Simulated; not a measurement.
# La3Pd3Bi3, PBE: a self-consistent calculation at fixed positions

Program: an electronic-structure code (development build), plane waves with its own PAW datasets. The cell is a known structure type with other elements put in, then strained and with its atoms displaced. It was generated, and needn't be a real material.

## Input

Lengths are in Å, energies in eV and positions fractional. Keys for the starting density, mixing and convergence are left out.

```yaml
crystal:
  lattice:
    - [8.09252, 0.271428, 0.261337]
    - [-3.811196, 6.81697, 0.036936]
    - [0.133672, 0.098991, 4.275626]
  atoms:
    - { symbol: La, position: [0.577588, 0.000657, 0.516126] }
    - { symbol: La, position: [0.420564, 0.435759, 0.502538] }
    - { symbol: La, position: [0.034879, 0.573265, 0.525101] }
    - { symbol: Pd, position: [0.95366, 0.984223, 0.508841] }
    - { symbol: Bi, position: [0.26144, 0.004797, 0.96563] }
    - { symbol: Bi, position: [0.716599, 0.724107, 0.974349] }
    - { symbol: Bi, position: [0.009353, 0.254188, 0.034422] }
    - { symbol: Pd, position: [0.331785, 0.654116, 0.018362] }
    - { symbol: Pd, position: [0.670394, 0.327304, 0.968729] }
kpoints:
  mp_grid: { grid: [3, 3, 4], shift: [0.5, 0.5, 0.5] }
magnetization:
  spin_polarized: false
scf:
  occupations: { method: fermi_dirac }
  lower_state_search: "off"
hamiltonian:
  pseudopotentials: { kind: paw }
  xc: pbe
basis:
  ecutwfc: 420
```

## Result

- Free energy: -76864.9672 eV per cell, -8540.5519 eV per atom (its zero depends on the PAW datasets)
- Energy extrapolated to zero smearing: -76864.8785 eV per cell
- Valence electrons: 132
- k-points at the start of the run: 18
- Spin: not polarised

Electrons near each atom are the smooth valence density's integral over a sphere (radii in Å: La 1.40, Pd 1.40, Bi 1.40). The spheres may overlap, only waves up to 11 Å⁻¹ are summed, and the values aren't ionic charges.

| Atom | Electrons |
|---|---|
| La 1 | 8.22 |
| La 2 | 8.23 |
| La 3 | 8.21 |
| Pd 4 | 17.23 |
| Bi 5 | 12.90 |
| Bi 6 | 12.96 |
| Bi 7 | 12.95 |
| Pd 8 | 17.35 |
| Pd 9 | 17.22 |

Long-wave Fourier components of the smooth valence density, as the integral over the cell of the density times exp(-iG·r), in electrons:

| h k l | d, Å | Re | Im |
|---|---|---|---|
| 1 0 0 | 7.180 | 2.21 | 1.81 |
| 0 1 0 | 6.936 | 2.82 | 0.50 |
| 1 -1 0 | 6.785 | 5.20 | 7.61 |
| 0 0 1 | 4.266 | 26.4 | 5.44 |
| 1 1 0 | 4.129 | 23.5 | -6.18 |
| 2 -1 0 | 4.034 | 21.1 | 17.5 |
| 1 -2 0 | 3.904 | 23.7 | -14.1 |
| 1 0 1 | 3.799 | -18.3 | -5.47 |
| 0 1 1 | 3.707 | -15.4 | -0.57 |
| 1 -1 1 | 3.661 | -4.98 | -2.78 |
| 2 0 0 | 3.590 | -1.07 | 1.76 |
| 0 1 -1 | 3.564 | -14.8 | -4.41 |
| 1 -1 -1 | 3.564 | -19.6 | -2.92 |
| 1 0 -1 | 3.549 | -11.2 | -1.28 |

This state isn't known to be the ground state.
